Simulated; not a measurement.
# Ca2Pb4P4, r2SCAN0: a self-consistent calculation at fixed positions

Program: an electronic-structure code (development build), plane waves with its own PAW datasets. The cell is a known structure type with other elements put in, at an estimated volume. It was generated, and needn't be a real material.

## Input

Lengths are in Å, energies in eV and positions fractional. Keys for the starting density, mixing and convergence are left out.

```yaml
crystal:
  lattice:
    - [2.086441, 3.613817, 0.0]
    - [-2.086441, 3.613817, 0.0]
    - [0.0, 0.0, 18.061046]
  atoms:
    - { symbol: Ca, position: [0.0, 0.0, 0.5] }
    - { symbol: Ca, position: [0.0, 0.0, 0.0] }
    - { symbol: Pb, position: [0.6667, 0.6666, 0.32934] }
    - { symbol: Pb, position: [0.3334, 0.3333, 0.82934] }
    - { symbol: Pb, position: [0.6667, 0.6666, 0.17066] }
    - { symbol: Pb, position: [0.3333, 0.3333, 0.67066] }
    - { symbol: P, position: [0.3333, 0.3334, 0.39679] }
    - { symbol: P, position: [0.6666, 0.6667, 0.89679] }
    - { symbol: P, position: [0.3333, 0.3334, 0.10321] }
    - { symbol: P, position: [0.6667, 0.6667, 0.60321] }
kpoints:
  mp_grid: { grid: [3, 3, 1], shift: [0, 0, 0] }
magnetization:
  spin_polarized: false
scf:
  occupations: { method: fermi_dirac }
hamiltonian:
  pseudopotentials: { kind: paw }
  xc: r2scan0
basis:
  ecutwfc: 500
```

## Result

The hybrid ran on the mesh above. Its free energy and density were then corrected to a 5×5×1 mesh, by adding the change that an r2SCAN run showed between the two meshes.

- Free energy: -54355.4960 eV per cell, -5435.5496 eV per atom (its zero depends on the PAW datasets)
- Valence electrons: 96
- k-points at the start of the run: 4
- Spin: not polarised

Electrons near each atom are the smooth valence density's integral over a sphere (radii in Å: Ca 1.40, Pb 1.40, P 1.39). The spheres may overlap, only waves up to 11 Å⁻¹ are summed, and the values aren't ionic charges.

| Atom | Electrons |
|---|---|
| Ca 1 | 8.35 |
| Ca 2 | 8.35 |
| Pb 3 | 12.11 |
| Pb 4 | 12.11 |
| Pb 5 | 12.11 |
| Pb 6 | 12.11 |
| P 7 | 4.53 |
| P 8 | 4.53 |
| P 9 | 4.53 |
| P 10 | 4.53 |

Long-wave Fourier components of the smooth valence density, as its integral over the cell times exp(-iG·r), in electrons:

| h k l | d, Å | Re | Im |
|---|---|---|---|
| 0 0 2 | 9.030 | -4.72 | 0.00 |
| 0 0 4 | 4.515 | -13.5 | 0.00 |
| 0 1 0 | 3.614 | -10.3 | 0.00 |
| 1 1 0 | 3.614 | -10.3 | 0.00 |
| 1 0 0 | 3.614 | -10.3 | 0.00 |
| 0 1 1 | 3.544 | 21.3 | 0.01 |
| 0 1 -1 | 3.544 | -21.3 | -0.01 |
| 1 0 1 | 3.544 | 21.3 | 0.00 |
| 1 0 -1 | 3.544 | -21.4 | 0.01 |
| 1 1 1 | 3.544 | -21.3 | 0.00 |
| 1 1 -1 | 3.544 | 21.4 | 0.01 |
| 0 1 2 | 3.355 | 20.1 | 0.00 |
| 0 1 -2 | 3.355 | 20.1 | 0.00 |
| 1 0 2 | 3.355 | 20.1 | -0.01 |

This state isn't known to be the ground state.
